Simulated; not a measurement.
# ZnAgF3Lu2Mg2, a composed functional: a self-consistent calculation at fixed positions

Program: an electronic-structure code (development build), plane waves with its own PAW datasets. The cell is a stack of two films. It was generated, and needn't be a real material.

## Input

Lengths are in Å, energies in eV and positions fractional. Keys for the starting density, mixing and convergence are left out.

```yaml
crystal:
  lattice:
    - [3.58059, 0.045048, -0.014004]
    - [0.045048, 3.748568, 0.011405]
    - [-0.042853, 0.034901, 11.402514]
  atoms:
    - { symbol: Zn, position: [0.818765, 0.01821, 0.087387] }
    - { symbol: Ag, position: [0.309448, 0.514216, 0.271691] }
    - { symbol: F, position: [0.821211, 0.016928, 0.277842] }
    - { symbol: F, position: [0.302901, 0.050224, 0.089211] }
    - { symbol: F, position: [0.784542, 0.544827, 0.102784] }
    - { symbol: Lu, position: [0.996463, 0.276239, 0.616113] }
    - { symbol: Lu, position: [0.026728, 0.258615, 0.908863] }
    - { symbol: Mg, position: [0.512722, 0.766337, 0.456248] }
    - { symbol: Mg, position: [0.516334, 0.801913, 0.749004] }
kpoints:
  mp_grid: { grid: [5, 5, 2], shift: [0.5, 0.0, 0.0] }
magnetization:
  spin_polarized: false
scf:
  occupations: { method: fermi_dirac, width: 0.0191 }
  lower_state_search: "off"
hamiltonian:
  pseudopotentials: { kind: paw }
  xc: { exchange: r2scan, correlation: pbesol }
basis:
  ecutwfc: 500
```

## Result

- Free energy: -46742.6055 eV per cell, -5193.6228 eV per atom (its zero depends on the PAW datasets)
- Energy extrapolated to zero smearing: -46742.6039 eV per cell
- Valence electrons: 122
- k-points at the start of the run: 26
- Spin: not polarised

Electrons near each atom are the smooth valence density's integral over a sphere (radii in Å: Zn 1.40, Ag 1.40, F 0.96, Lu 1.40, Mg 1.40). The spheres may overlap, only waves up to 11 Å⁻¹ are summed, and the values aren't ionic charges.

| Atom | Electrons |
|---|---|
| Zn 1 | 12.93 |
| Ag 2 | 17.91 |
| F 3 | 6.72 |
| F 4 | 6.90 |
| F 5 | 6.84 |
| Lu 6 | 22.89 |
| Lu 7 | 22.92 |
| Mg 8 | 8.99 |
| Mg 9 | 9.13 |

Long-wave Fourier components of the smooth valence density, as its integral over the cell times exp(-iG·r), in electrons:

| h k l | d, Å | Re | Im |
|---|---|---|---|
| 0 0 1 | 11.402 | 10.4 | -2.56 |
| 0 0 2 | 5.701 | -2.77 | -12.0 |
| 0 0 3 | 3.801 | 8.54 | 19.0 |
| 0 1 0 | 3.748 | -0.09 | -23.5 |
| 1 0 0 | 3.580 | 22.6 | -0.57 |
| 0 1 1 | 3.567 | 27.0 | -6.83 |
| 0 1 -1 | 3.554 | -7.66 | -13.9 |
| 1 0 -1 | 3.423 | 13.7 | -13.0 |
| 1 0 1 | 3.408 | 9.55 | 21.7 |
| 0 1 2 | 3.141 | 3.75 | -17.7 |
| 0 1 -2 | 3.123 | 15.5 | -4.67 |
| 1 0 -2 | 3.042 | 1.75 | 16.6 |
| 1 0 2 | 3.021 | 24.8 | -0.19 |
| 0 0 4 | 2.850 | -15.1 | -8.35 |

This state isn't known to be the ground state.
